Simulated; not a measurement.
# P2Ni2Y, a composed functional: a self-consistent calculation at fixed positions

Program: an electronic-structure code (development build), plane waves with its own PAW datasets. The cell is strained, with displaced atoms. It was generated, and needn't be a real material.

## Input

Lengths are in Å, energies in eV and positions fractional. Keys for the starting density, mixing and convergence are left out.

```yaml
crystal:
  lattice:
    - [-0.057539, 3.853307, 0.002391]
    - [3.739939, -0.057539, 0.02403]
    - [1.812145, 1.894992, -4.594075]
  atoms:
    - { symbol: P, position: [0.414263, 0.361131, 0.230327] }
    - { symbol: P, position: [0.654646, 0.647717, 0.758774] }
    - { symbol: Ni, position: [0.791996, 0.182948, 0.485782] }
    - { symbol: Ni, position: [0.182463, 0.705517, 0.555233] }
    - { symbol: "Y", position: [0.066085, 0.013807, 0.940276] }
kpoints:
  mp_grid: { grid: [3, 3, 2], shift: [0, 0, 0] }
magnetization:
  spin_polarized: false
scf:
  occupations: { method: fermi_dirac }
hamiltonian:
  pseudopotentials: { kind: paw }
  xc: { exchange: pbesol, correlation: pbesol, exx: { coeff: 0.416 } }
basis:
  ecutwfc: 420
```

## Result

The hybrid ran on the mesh above. Its free energy and density were then corrected to a 5×5×4 mesh, by adding the change that a PBEsol run showed between the two meshes.

- Free energy: -16962.6692 eV per cell, -3392.5338 eV per atom (its zero depends on the PAW datasets)
- Valence electrons: 57
- k-points at the start of the run: 10
- Spin: not polarised

Electrons near each atom are the smooth valence density's integral over a sphere (radii in Å: P 1.39, Ni 1.38, Y 1.40). The spheres may overlap, only waves up to 11 Å⁻¹ are summed, and the values aren't ionic charges.

| Atom | Electrons |
|---|---|
| P 1 | 5.04 |
| P 2 | 6.11 |
| Ni 3 | 18.61 |
| Ni 4 | 18.69 |
| Y 5 | 9.11 |

Long-wave Fourier components of the smooth valence density, as its integral over the cell times exp(-iG·r), in electrons:

| h k l | d, Å | Re | Im |
|---|---|---|---|
| 0 0 1 | 4.607 | -23.1 | 6.90 |
| 1 0 0 | 3.556 | 12.3 | -0.97 |
| 1 0 1 | 3.552 | -1.01 | 0.58 |
| 0 1 0 | 3.480 | 5.17 | 0.27 |
| 0 1 1 | 3.449 | -6.20 | -0.13 |
| 1 -1 0 | 2.724 | -16.0 | 4.38 |
| 1 1 1 | 2.643 | -17.8 | -8.82 |
| 1 0 -1 | 2.403 | -8.89 | -5.83 |
| 1 0 2 | 2.400 | 2.51 | 1.51 |
| 0 1 -1 | 2.388 | 7.91 | -0.17 |
| 0 1 2 | 2.358 | 15.3 | 3.37 |
| 1 -1 1 | 2.353 | 25.3 | -8.96 |
| 1 -1 -1 | 2.337 | 22.2 | -5.14 |
| 0 0 2 | 2.304 | 21.6 | -3.16 |

This state isn't known to be the ground state.
